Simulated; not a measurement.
# In2ZnS4, HSE06: a self-consistent calculation at fixed positions

Program: an electronic-structure code (development build), plane waves with its own PAW datasets. The cell is a known structure type with other elements put in, then strained and with its atoms displaced. It was generated, and needn't be a real material.

## Input

Lengths are in Å, energies in eV and positions fractional. Keys for the starting density, mixing and convergence are left out.

```yaml
crystal:
  lattice:
    - [0.003083, 5.408563, 0.007532]
    - [5.385572, 0.003083, 0.024771]
    - [2.669565, 2.698294, -5.407886]
  atoms:
    - { symbol: In, position: [0.513535, 0.514829, 0.984882] }
    - { symbol: In, position: [0.76323, 0.264482, 0.502021] }
    - { symbol: Zn, position: [0.00191, 0.006035, 0.987267] }
    - { symbol: S, position: [0.375762, 0.383577, 0.745028] }
    - { symbol: S, position: [0.618151, 0.124456, 0.224436] }
    - { symbol: S, position: [0.890498, 0.835802, 0.753712] }
    - { symbol: S, position: [0.12993, 0.624238, 0.242586] }
kpoints:
  mp_grid: { grid: [2, 2, 2], shift: [0, 0, 0] }
magnetization:
  spin_polarized: false
scf:
  occupations: { method: cold, width: 0.1698 }
hamiltonian:
  pseudopotentials: { kind: paw }
  xc: hse06
basis:
  ecutwfc: 420
```

## Result

The hybrid ran on the mesh above. Its free energy and density were then corrected to a 4×4×4 mesh, by adding the change that a PBE run showed between the two meshes.

- Free energy: -18136.5427 eV per cell, -2590.9347 eV per atom (its zero depends on the PAW datasets)
- Valence electrons: 62
- k-points at the start of the run: 8
- Spin: not polarised

Electrons near each atom are the smooth valence density's integral over a sphere (radii in Å: In 1.40, Zn 1.40, S 1.32). The spheres may overlap, only waves up to 11 Å⁻¹ are summed, and the values aren't ionic charges.

| Atom | Electrons |
|---|---|
| In 1 | 12.00 |
| In 2 | 11.64 |
| Zn 3 | 11.41 |
| S 4 | 5.53 |
| S 5 | 5.47 |
| S 6 | 5.54 |
| S 7 | 5.55 |

Long-wave Fourier components of the smooth valence density, as its integral over the cell times exp(-iG·r), in electrons:

| h k l | d, Å | Re | Im |
|---|---|---|---|
| 0 0 1 | 5.424 | 11.3 | 1.98 |
| 1 0 0 | 4.846 | 0.94 | 10.2 |
| 0 1 0 | 4.841 | -1.85 | -8.61 |
| 1 0 1 | 4.835 | -1.10 | -8.41 |
| 0 1 1 | 4.806 | 0.78 | 9.18 |
| 1 1 1 | 3.818 | 9.33 | 1.67 |
| 1 -1 0 | 3.814 | 9.05 | -0.83 |
| 1 1 0 | 3.135 | 23.7 | 8.37 |
| 1 -1 1 | 3.127 | 24.3 | 12.9 |
| 1 -1 -1 | 3.113 | 22.7 | -12.3 |
| 1 1 2 | 3.110 | 25.5 | -11.7 |
| 0 1 -1 | 3.015 | 2.37 | 8.27 |
| 1 0 -1 | 3.010 | 0.37 | -6.71 |
| 1 0 2 | 3.002 | 1.76 | 8.89 |

This state isn't known to be the ground state.
